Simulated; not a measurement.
# Mg2V4O8, PBE +U: a self-consistent calculation at fixed positions

Program: an electronic-structure code (development build), plane waves with its own PAW datasets. The cell is a known structure type with other elements put in, at an estimated volume. It was generated, and needn't be a real material.

## Input

Lengths are in Å, energies in eV and positions fractional. Keys for the starting density, mixing and convergence are left out.

```yaml
crystal:
  lattice:
    - [0.0, 5.80998226, 0.0]
    - [5.80998226, 0.0, 0.0]
    - [2.90499113, 2.90499113, -4.70926142]
  atoms:
    - { symbol: Mg, position: [0.0, 0.0, 0.0] }
    - { symbol: Mg, position: [0.75, 0.25, 0.5] }
    - { symbol: V, position: [0.875, 0.625, 0.75] }
    - { symbol: V, position: [0.375, 0.625, 0.25] }
    - { symbol: V, position: [0.375, 0.625, 0.75] }
    - { symbol: V, position: [0.375, 0.125, 0.25] }
    - { symbol: O, position: [0.624, 0.377, 0.246] }
    - { symbol: O, position: [0.127, 0.38, 0.746] }
    - { symbol: O, position: [0.13, 0.377, 0.246] }
    - { symbol: O, position: [0.127, 0.874, 0.746] }
    - { symbol: O, position: [0.126, 0.873, 0.254] }
    - { symbol: O, position: [0.623, 0.376, 0.754] }
    - { symbol: O, position: [0.62, 0.873, 0.254] }
    - { symbol: O, position: [0.623, 0.87, 0.754] }
kpoints:
  mp_grid: { grid: [4, 4, 4], shift: [0.0, 0.0, 0.0] }
magnetization:
  spin_polarized: true
scf:
  occupations: { method: fermi_dirac }
hamiltonian:
  pseudopotentials: { kind: paw }
  xc: pbe
  hubbard:
    projectors: all-electron-ortho-atomic
    sites: [{ species: V, l: d, u_eff: 4.84 }]
basis:
  ecutwfc: 420
```

## Result

- Free energy: -20037.0929 eV per cell, -1431.2209 eV per atom (its zero depends on the PAW datasets)
- Energy extrapolated to zero smearing: -20037.0929 eV per cell
- Valence electrons: 120
- k-points at the start of the run: 36 (the crystal's symmetry wasn't imposed)
- Spin: collinear
- Total spin moment of the cell: about 0.0 μB

Electrons near each atom are the smooth valence density's integral over a sphere (radii in Å: Mg 1.40, V 1.40, O 0.95). The spheres may overlap, only waves up to 11 Å⁻¹ are summed, and the values aren't ionic charges. The spin moments are the program's own, from other spheres that don't overlap.

| Atom | Electrons | Spin moment, μB |
|---|---|---|
| Mg 1 | 10.26 | 0.00 |
| Mg 2 | 10.26 | 0.00 |
| V 3 | 12.28 | -1.59 |
| V 4 | 12.28 | 1.59 |
| V 5 | 12.28 | -1.59 |
| V 6 | 12.28 | 1.59 |
| O 7 | 5.75 | -0.01 |
| O 8 | 5.75 | 0.01 |
| O 9 | 5.75 | -0.01 |
| O 10 | 5.75 | 0.01 |
| O 11 | 5.75 | -0.01 |
| O 12 | 5.75 | 0.01 |
| O 13 | 5.75 | -0.01 |
| O 14 | 5.75 | 0.01 |

Long-wave Fourier components of the smooth valence density, as its integral over the cell times exp(-iG·r), in electrons:

| h k l | d, Å | Re | Im |
|---|---|---|---|
| 0 1 0 | 4.945 | -6.97 | 6.97 |
| 0 1 1 | 4.945 | -6.97 | -6.97 |
| 1 0 0 | 4.945 | -6.97 | -6.97 |
| 1 0 1 | 4.945 | -6.97 | 6.97 |
| 1 1 0 | 3.096 | 14.5 | 0.00 |
| 1 1 2 | 3.096 | 14.5 | 0.00 |
| 1 -1 1 | 3.096 | 14.5 | 0.00 |
| 1 -1 -1 | 3.096 | 14.5 | 0.00 |
| 0 2 1 | 2.905 | 14.1 | 0.00 |
| 2 0 1 | 2.905 | 14.1 | 0.00 |
| 0 1 2 | 2.762 | 17.5 | -17.5 |
| 0 1 -1 | 2.762 | 17.5 | 17.5 |
| 1 0 2 | 2.762 | 17.5 | 17.5 |
| 1 0 -1 | 2.762 | 17.5 | -17.5 |

This state isn't known to be the ground state.
